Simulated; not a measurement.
# O4Br2Ru2Bi2, a composed functional: a self-consistent calculation at fixed positions

Program: an electronic-structure code (development build), plane waves with its own PAW datasets. The cell is a known structure type with other elements put in, then strained and with its atoms displaced. It was generated, and needn't be a real material.

## Input

Lengths are in Å, energies in eV and positions fractional. Keys for the starting density, mixing and convergence are left out.

```yaml
crystal:
  lattice:
    - [7.624605, -0.044656, -0.155632]
    - [-0.024363, 4.152589, 0.044092]
    - [-1.33871, 0.070364, 5.804145]
  atoms:
    - { symbol: O, position: [0.868582, 0.238059, 0.509606] }
    - { symbol: O, position: [0.115999, 0.741326, 0.484804] }
    - { symbol: O, position: [0.410233, 0.252587, 0.557174] }
    - { symbol: O, position: [0.588555, 0.751469, 0.431441] }
    - { symbol: Br, position: [0.821073, 0.747511, 0.02805] }
    - { symbol: Br, position: [0.186315, 0.267782, 0.968354] }
    - { symbol: Ru, position: [0.924856, 0.759108, 0.673345] }
    - { symbol: Ru, position: [0.089727, 0.240955, 0.352662] }
    - { symbol: Bi, position: [0.595498, 0.224233, 0.299738] }
    - { symbol: Bi, position: [0.411979, 0.729385, 0.677063] }
kpoints:
  mp_grid: { grid: [2, 3, 2], shift: [0, 0, 0] }
magnetization:
  spin_polarized: false
scf:
  occupations: { method: fermi_dirac }
hamiltonian:
  pseudopotentials: { kind: paw }
  xc: { exchange: pbe, correlation: pbe, exx: { coeff: 0.232 } }
basis:
  ecutwfc: 420
```

## Result

The hybrid ran on the mesh above. Its free energy and density were then corrected to a 3×4×3 mesh, by adding the change that a PBE run showed between the two meshes.

- Free energy: -44385.3923 eV per cell, -4438.5392 eV per atom (its zero depends on the PAW datasets)
- Valence electrons: 100
- k-points at the start of the run: 8
- Spin: not polarised

Electrons near each atom are the smooth valence density's integral over a sphere (radii in Å: O 0.95, Br 1.40, Ru 1.40, Bi 1.40). The spheres may overlap, only waves up to 11 Å⁻¹ are summed, and the values aren't ionic charges.

| Atom | Electrons |
|---|---|
| O 1 | 5.67 |
| O 2 | 5.68 |
| O 3 | 5.71 |
| O 4 | 5.72 |
| Br 5 | 6.19 |
| Br 6 | 6.11 |
| Ru 7 | 14.85 |
| Ru 8 | 14.78 |
| Bi 9 | 12.75 |
| Bi 10 | 12.75 |

Long-wave Fourier components of the smooth valence density, as its integral over the cell times exp(-iG·r), in electrons:

| h k l | d, Å | Re | Im |
|---|---|---|---|
| 1 0 0 | 7.394 | 6.75 | -0.39 |
| 0 0 1 | 5.775 | -34.2 | 0.07 |
| 1 0 -1 | 5.211 | -3.94 | -0.07 |
| 0 1 0 | 4.152 | 1.22 | 0.25 |
| 1 0 1 | 4.092 | 2.99 | 3.33 |
| 2 0 0 | 3.697 | 18.3 | -1.22 |
| 1 -1 0 | 3.630 | 7.10 | 1.53 |
| 1 1 0 | 3.610 | -5.50 | 3.09 |
| 2 0 -1 | 3.530 | 16.8 | -1.04 |
| 0 1 1 | 3.405 | -29.4 | -1.91 |
| 0 1 -1 | 3.337 | 26.7 | 2.68 |
| 1 -1 -1 | 3.285 | 1.24 | -4.72 |
| 1 1 -1 | 3.210 | -1.91 | -0.60 |
| 1 0 -2 | 2.944 | 3.13 | -4.10 |

This state isn't known to be the ground state.
